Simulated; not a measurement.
# Co2Ga2Ag4S8, a composed functional +U: a self-consistent calculation at fixed positions

Program: an electronic-structure code (development build), plane waves with its own PAW datasets. The cell is a slab in vacuum. It was generated, and needn't be a real material.

## Input

Lengths are in Å, energies in eV and positions fractional. Keys for the starting density, mixing and convergence are left out.

```yaml
crystal:
  lattice:
    - [5.754195, 0.0, 0.0]
    - [3.071272, -6.027074, 0.0]
    - [0.0, 0.0, 26.51262744]
  atoms:
    - { symbol: Co, position: [0.961219, 0.046094, 0.34585498] }
    - { symbol: Co, position: [0.724221, 0.417074, 0.54136801] }
    - { symbol: Ga, position: [0.387312, 0.236378, 0.42783614] }
    - { symbol: Ga, position: [0.107052, 0.628794, 0.63446818] }
    - { symbol: Ag, position: [0.018336, 0.87413, 0.49153153] }
    - { symbol: Ag, position: [0.844002, 0.15556, 0.67939805] }
    - { symbol: Ag, position: [0.628043, 0.623091, 0.39672662] }
    - { symbol: Ag, position: [0.454151, 0.012709, 0.5885558] }
    - { symbol: S, position: [0.277668, 0.946804, 0.42392168] }
    - { symbol: S, position: [0.998248, 0.327372, 0.60450133] }
    - { symbol: S, position: [0.579709, 0.382811, 0.3647295] }
    - { symbol: S, position: [0.305315, 0.7535, 0.56702813] }
    - { symbol: S, position: [0.878563, 0.771493, 0.32060195] }
    - { symbol: S, position: [0.702882, 0.110734, 0.51757576] }
    - { symbol: S, position: [0.892778, 0.603871, 0.45156832] }
    - { symbol: S, position: [0.741853, 0.913292, 0.65690345] }
kpoints:
  mp_grid: { grid: [4, 3, 1], shift: [0.5, 0.5, 0.0] }
magnetization:
  spin_polarized: false
scf:
  occupations: { method: gaussian, width: 0.0249 }
  lower_state_search: "off"
hamiltonian:
  pseudopotentials: { kind: paw }
  xc:
    exchange: { pbe: { weight: 1.0, kappa: 1.26, mu: 0.2466 } }
    correlation: { pbe: { weight: 1.0, beta: 0.0878 } }
  hubbard:
    projectors: all-electron-ortho-atomic
    sites: [{ species: Co, l: d, u_eff: 2.66 }]
efield:
  axis: 3
  dipole_correction: true
  amplitude: -0.001
basis:
  ecutwfc: 420
```

## Result

- Free energy: -55566.8593 eV per cell, -3472.9287 eV per atom (its zero depends on the PAW datasets)
- Energy extrapolated to zero smearing: -55566.8572 eV per cell
- Valence electrons: 184
- k-points at the start of the run: 6
- Spin: not polarised

Electrons near each atom are the smooth valence density's integral over a sphere (radii in Å: Co 1.39, Ga 1.40, Ag 1.40, S 1.32). The spheres may overlap, only waves up to 11 Å⁻¹ are summed, and the values aren't ionic charges.

| Atom | Electrons |
|---|---|
| Co 1 | 16.19 |
| Co 2 | 16.41 |
| Ga 3 | 11.72 |
| Ga 4 | 11.93 |
| Ag 5 | 18.62 |
| Ag 6 | 18.23 |
| Ag 7 | 18.92 |
| Ag 8 | 18.19 |
| S 9 | 5.40 |
| S 10 | 5.34 |
| S 11 | 5.79 |
| S 12 | 5.36 |
| S 13 | 5.08 |
| S 14 | 5.96 |
| S 15 | 5.52 |
| S 16 | 5.76 |

Eigenvalues of the Hubbard occupation matrices (for one spin):

- Co 1 3d: 0.45 0.50 0.96 0.98 0.99
- Co 2 3d: 0.44 0.57 0.93 0.97 0.98

Long-wave Fourier components of the smooth valence density, as its integral over the cell times exp(-iG·r), in electrons:

| h k l | d, Å | Re | Im |
|---|---|---|---|
| 0 0 1 | 26.513 | -141 | 6.31 |
| 0 0 2 | 13.256 | 47.0 | -4.85 |
| 0 0 3 | 8.838 | 26.3 | -1.59 |
| 0 0 4 | 6.628 | -39.7 | 3.01 |
| 0 1 0 | 6.027 | 24.2 | -0.55 |
| 0 1 1 | 5.877 | -3.61 | 2.85 |
| 0 1 -1 | 5.877 | -24.7 | -8.75 |
| 0 1 2 | 5.487 | -13.8 | 1.21 |
| 0 1 -2 | 5.487 | 4.77 | 16.0 |
| 0 0 5 | 5.303 | 12.8 | 4.70 |
| 1 1 0 | 5.257 | 27.9 | -0.21 |
| 1 1 1 | 5.157 | -24.9 | 0.15 |
| 1 1 -1 | 5.157 | -8.32 | 6.11 |
| 1 0 0 | 5.127 | 14.2 | 31.6 |

This state isn't known to be the ground state.
